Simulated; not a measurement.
# FeCo, PBE: a self-consistent calculation at fixed positions

Program: an electronic-structure code (development build), plane waves with its own PAW datasets. The cell is a known structure type with other elements put in, at an estimated volume. It was generated, and needn't be a real material.

## Input

Lengths are in Å, energies in eV and positions fractional. Keys for the starting density, mixing and convergence are left out.

```yaml
crystal:
  lattice:
    - [3.67936299, 1.83968149, 1.83968149]
    - [1.83968149, 3.67936299, 1.83968149]
    - [1.83968149, 1.83968149, 3.67936299]
  atoms:
    - { symbol: Fe, position: [0.0, 0.0, 0.0], spin: 3.47, spin_axis: [0.0, 0.0, 1.0] }
    - { symbol: Co, position: [0.5, 0.5, 0.5], spin: 2.6, spin_axis: [1.0, 0.0, 0.0] }
kpoints:
  mp_grid: { grid: [8, 8, 8], shift: [0.5, 0.5, 0.5] }
magnetization:
  noncollinear: true
  spin_orbit: false
scf:
  occupations: { method: fermi_dirac, width: 0.0798 }
hamiltonian:
  pseudopotentials: { kind: paw }
  xc: pbe
basis:
  ecutwfc: 420
```

## Result

The moments were held by a constraint that the input above leaves out: spin_locking {"lock_directions": true}.

- Free energy: -9606.2121 eV per cell, -4803.1061 eV per atom (its zero depends on the PAW datasets)
- Energy extrapolated to zero smearing: -9606.1755 eV per cell
- Valence electrons: 33
- k-points at the start of the run: 60
- Spin: spinor wavefunctions
- Total spin moment of the cell: about (1.5, 0.0, 2.5) μB

Electrons near each atom are the smooth valence density's integral over a sphere (radii in Å: Fe 1.40, Co 1.39). The spheres may overlap, only waves up to 11 Å⁻¹ are summed, and the values aren't ionic charges. The spin moments are the program's own, under a smooth weight round each atom that overlaps its neighbours', so an atom can show some of a neighbour's spin and they needn't add up to the total.

| Atom | Electrons | Spin moment (x, y, z), μB |
|---|---|---|
| Fe 1 | 15.73 | 0.00, 0.00, 2.48 |
| Co 2 | 16.68 | 1.51, 0.00, 0.02 |

Long-wave Fourier components of the smooth valence density, as its integral over the cell times exp(-iG·r), in electrons:

| h k l | d, Å | Re | Im |
|---|---|---|---|
| 1 1 1 | 4.249 | -1.11 | 0.00 |
| 0 1 0 | 2.219 | -1.18 | 0.00 |
| 1 0 0 | 2.219 | -1.18 | 0.00 |
| 0 0 1 | 2.219 | -1.18 | 0.00 |
| 0 1 1 | 2.124 | 18.8 | 0.00 |
| 1 0 1 | 2.124 | 18.8 | 0.00 |
| 1 1 0 | 2.124 | 18.8 | 0.00 |
| 2 2 2 | 2.124 | 18.9 | 0.00 |
| 1 2 1 | 1.840 | 16.5 | 0.00 |
| 2 1 1 | 1.840 | 16.5 | 0.00 |
| 1 1 2 | 1.840 | 16.5 | 0.00 |
| 1 2 2 | 1.688 | -1.13 | 0.00 |
| 2 2 1 | 1.688 | -1.13 | 0.00 |
| 2 1 2 | 1.688 | -1.13 | 0.00 |
